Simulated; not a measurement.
# YPdSn, HSE06: a self-consistent calculation at fixed positions

Program: an electronic-structure code (development build), plane waves with its own PAW datasets. The cell is a crystal's, with a point defect. It was generated, and needn't be a real material.

## Input

Lengths are in Å, energies in eV and positions fractional. Keys for the starting density, mixing and convergence are left out.

```yaml
crystal:
  lattice:
    - [0.023243, 3.381685, 3.373817]
    - [3.423808, 0.005905, 3.391155]
    - [3.431768, 3.406984, -0.002056]
  atoms:
    - { symbol: "Y", position: [0.529366, 0.495349, 0.475546], spin: 0.0 }
    - { symbol: Pd, position: [0.295648, 0.28692, 0.164035], spin: 1.0 }
    - { symbol: Sn, position: [0.953457, 0.001633, 0.076341], spin: 0.0 }
kpoints:
  mp_grid: { grid: [3, 3, 3], shift: [0, 0, 0] }
magnetization:
  spin_polarized: true
scf:
  occupations: { method: gaussian, width: 0.0923 }
hamiltonian:
  pseudopotentials: { kind: paw }
  xc: hse06
basis:
  ecutwfc: 420
```

## Result

The hybrid ran on the mesh above. Its free energy and density were then corrected to a 5×5×5 mesh, by adding the change that a PBE run showed between the two meshes.

- Free energy: -16857.1784 eV per cell, -5619.0595 eV per atom (its zero depends on the PAW datasets)
- Valence electrons: 43
- k-points at the start of the run: 14
- Spin: collinear
- Total spin moment of the cell: about -0.2 μB

Electrons near each atom are the smooth valence density's integral over a sphere (radii in Å: Y 1.40, Pd 1.40, Sn 1.40). The spheres may overlap, only waves up to 11 Å⁻¹ are summed, and the values aren't ionic charges. The spin moments are the program's own, from other spheres that don't overlap.

| Atom | Electrons | Spin moment, μB |
|---|---|---|
| Y 1 | 8.77 | -0.02 |
| Pd 2 | 17.44 | -0.03 |
| Sn 3 | 12.31 | -0.02 |

Long-wave Fourier components of the smooth valence density, as its integral over the cell times exp(-iG·r), in electrons:

| h k l | d, Å | Re | Im |
|---|---|---|---|
| 0 0 1 | 3.936 | 9.42 | -17.6 |
| 1 1 1 | 3.933 | 2.73 | 12.0 |
| 0 1 0 | 3.924 | 0.00 | -13.8 |
| 1 0 0 | 3.897 | -1.03 | -9.17 |
| 0 1 1 | 3.416 | 1.54 | -7.08 |
| 1 0 1 | 3.391 | 2.33 | -5.06 |
| 1 1 0 | 3.383 | 3.33 | 7.92 |
| 1 1 2 | 2.418 | 17.0 | 1.50 |
| 1 2 1 | 2.409 | 19.5 | -3.20 |
| 0 1 -1 | 2.402 | 16.4 | -4.07 |
| 1 0 -1 | 2.398 | 14.7 | -3.63 |
| 1 -1 0 | 2.396 | 19.3 | 0.57 |
| 2 1 1 | 2.388 | 19.2 | -2.56 |
| 1 2 2 | 2.063 | 3.70 | -11.2 |

This state isn't known to be the ground state.
